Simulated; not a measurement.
# Te2Sn2U2, PBE with spin-orbit coupling: a self-consistent calculation at fixed positions

Program: an electronic-structure code (development build), plane waves with its own PAW datasets. The cell matches entry 1537527 of the Crystallography Open Database, at 1.021 times its volume per atom.

## Input

Lengths are in Å, energies in eV and positions fractional. Keys for the starting density, mixing and convergence are left out.

```yaml
crystal:
  lattice:
    - [4.288889, 0.0, 0.0]
    - [0.0, 4.288889, 0.0]
    - [0.0, 0.0, 9.194087]
  atoms:
    - { symbol: Te, position: [0.0, 0.5, 0.6287] }
    - { symbol: Te, position: [0.5, 0.0, 0.3713] }
    - { symbol: Sn, position: [0.0, 0.0, 0.0] }
    - { symbol: Sn, position: [0.5, 0.5, 0.0] }
    - { symbol: U, position: [0.0, 0.5, 0.2734] }
    - { symbol: U, position: [0.5, 0.0, 0.7266] }
kpoints:
  mp_grid: { grid: [4, 4, 2], shift: [0.5, 0.5, 0.5] }
magnetization:
  noncollinear: true
  spin_orbit: true
scf:
  occupations: { method: gaussian, width: 0.0627 }
hamiltonian:
  pseudopotentials: { kind: paw_fr }
  xc: pbe
basis:
  ecutwfc: 420
```

## Result

- Free energy: -54371.4514 eV per cell, -9061.9086 eV per atom (its zero depends on the PAW datasets)
- Energy extrapolated to zero smearing: -54371.4226 eV per cell
- Valence electrons: 88
- k-points at the start of the run: 3
- Spin: spinor wavefunctions, with every site's spin moment under 0.01 μB

Electrons near each atom are the smooth valence density's integral over a sphere (radii in Å: Te 1.40, Sn 1.40, U 1.40). The spheres may overlap, only waves up to 11 Å⁻¹ are summed, and the values aren't ionic charges.

| Atom | Electrons |
|---|---|
| Te 1 | 14.22 |
| Te 2 | 14.22 |
| Sn 3 | 12.33 |
| Sn 4 | 12.33 |
| U 5 | 10.80 |
| U 6 | 10.80 |

Long-wave Fourier components of the smooth valence density, as the integral over the cell of the density times exp(-iG·r), in electrons:

| h k l | d, Å | Re | Im |
|---|---|---|---|
| 0 0 1 | 9.194 | 1.86 | 0.00 |
| 0 0 2 | 4.597 | 3.07 | 0.00 |
| 0 1 1 | 3.887 | 0.00 | -1.23 |
| 0 1 -1 | 3.887 | 0.00 | 1.23 |
| 1 0 1 | 3.887 | 0.00 | 1.23 |
| 1 0 -1 | 3.887 | 0.00 | -1.23 |
| 0 1 2 | 3.136 | 0.00 | 16.2 |
| 0 1 -2 | 3.136 | 0.00 | -16.2 |
| 1 0 2 | 3.136 | 0.00 | -16.2 |
| 1 0 -2 | 3.136 | 0.00 | 16.2 |
| 0 0 3 | 3.065 | 35.6 | 0.00 |
| 1 1 0 | 3.033 | -13.5 | 0.00 |
| 1 -1 0 | 3.033 | -13.5 | 0.00 |
| 1 1 1 | 2.880 | 29.7 | 0.00 |

A later search on this cell and these settings reached a state 94 meV per atom lower, so the state above isn't the ground state. An open f shell has many self-consistent states, and a run often ends in a higher one.
